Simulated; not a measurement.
# Zr2B2, r2SCAN: a self-consistent calculation at fixed positions

Program: an electronic-structure code (development build), plane waves with its own PAW datasets. The cell is a known structure type with other elements put in, at an estimated volume. It was generated, and needn't be a real material.

## Input

Lengths are in Å, energies in eV and positions fractional. Keys for the starting density, mixing and convergence are left out.

```yaml
crystal:
  lattice:
    - [3.360049, 0.0, 0.0]
    - [1.680024, -4.782059, 0.0]
    - [0.0, 0.0, -3.360209]
  atoms:
    - { symbol: Zr, position: [0.34572, 0.30856, 0.75] }
    - { symbol: Zr, position: [0.65428, 0.69144, 0.25] }
    - { symbol: B, position: [0.05794, 0.88412, 0.75] }
    - { symbol: B, position: [0.94206, 0.11588, 0.25] }
kpoints:
  mp_grid: { grid: [6, 4, 5], shift: [0.5, 0.0, 0.5] }
magnetization:
  spin_polarized: false
scf:
  occupations: { method: gaussian, width: 0.0178 }
  lower_state_search: "off"
hamiltonian:
  pseudopotentials: { kind: paw }
  xc: r2scan
basis:
  ecutwfc: 500
```

## Result

- Free energy: -8705.5648 eV per cell, -2176.3912 eV per atom (its zero depends on the PAW datasets)
- Energy extrapolated to zero smearing: -8705.5643 eV per cell
- Valence electrons: 30
- k-points at the start of the run: 36
- Spin: not polarised

Electrons near each atom are the smooth valence density's integral over a sphere (radii in Å: Zr 1.40, B 1.15). The spheres may overlap, only waves up to 11 Å⁻¹ are summed, and the values aren't ionic charges.

| Atom | Electrons |
|---|---|
| Zr 1 | 10.20 |
| Zr 2 | 10.20 |
| B 3 | 2.84 |
| B 4 | 2.84 |

Long-wave Fourier components of the smooth valence density, as the integral over the cell of the density times exp(-iG·r), in electrons:

| h k l | d, Å | Re | Im |
|---|---|---|---|
| 0 1 0 | 4.782 | -3.04 | 0.00 |
| 1 1 0 | 3.170 | -4.34 | 0.00 |
| 1 0 0 | 3.170 | -4.34 | 0.00 |
| 0 1 1 | 2.749 | 8.20 | 0.00 |
| 0 1 -1 | 2.749 | -8.20 | 0.00 |
| 0 2 0 | 2.391 | -6.35 | 0.00 |
| 1 2 0 | 2.313 | 8.62 | 0.00 |
| 1 -1 0 | 2.313 | 8.62 | 0.00 |
| 1 0 1 | 2.306 | 7.24 | 0.00 |
| 1 0 -1 | 2.306 | -7.24 | 0.00 |
| 1 1 1 | 2.306 | -7.24 | 0.00 |
| 1 1 -1 | 2.306 | 7.24 | 0.00 |
| 0 2 1 | 1.948 | -4.77 | 0.00 |
| 0 2 -1 | 1.948 | 4.77 | 0.00 |

This state isn't known to be the ground state.
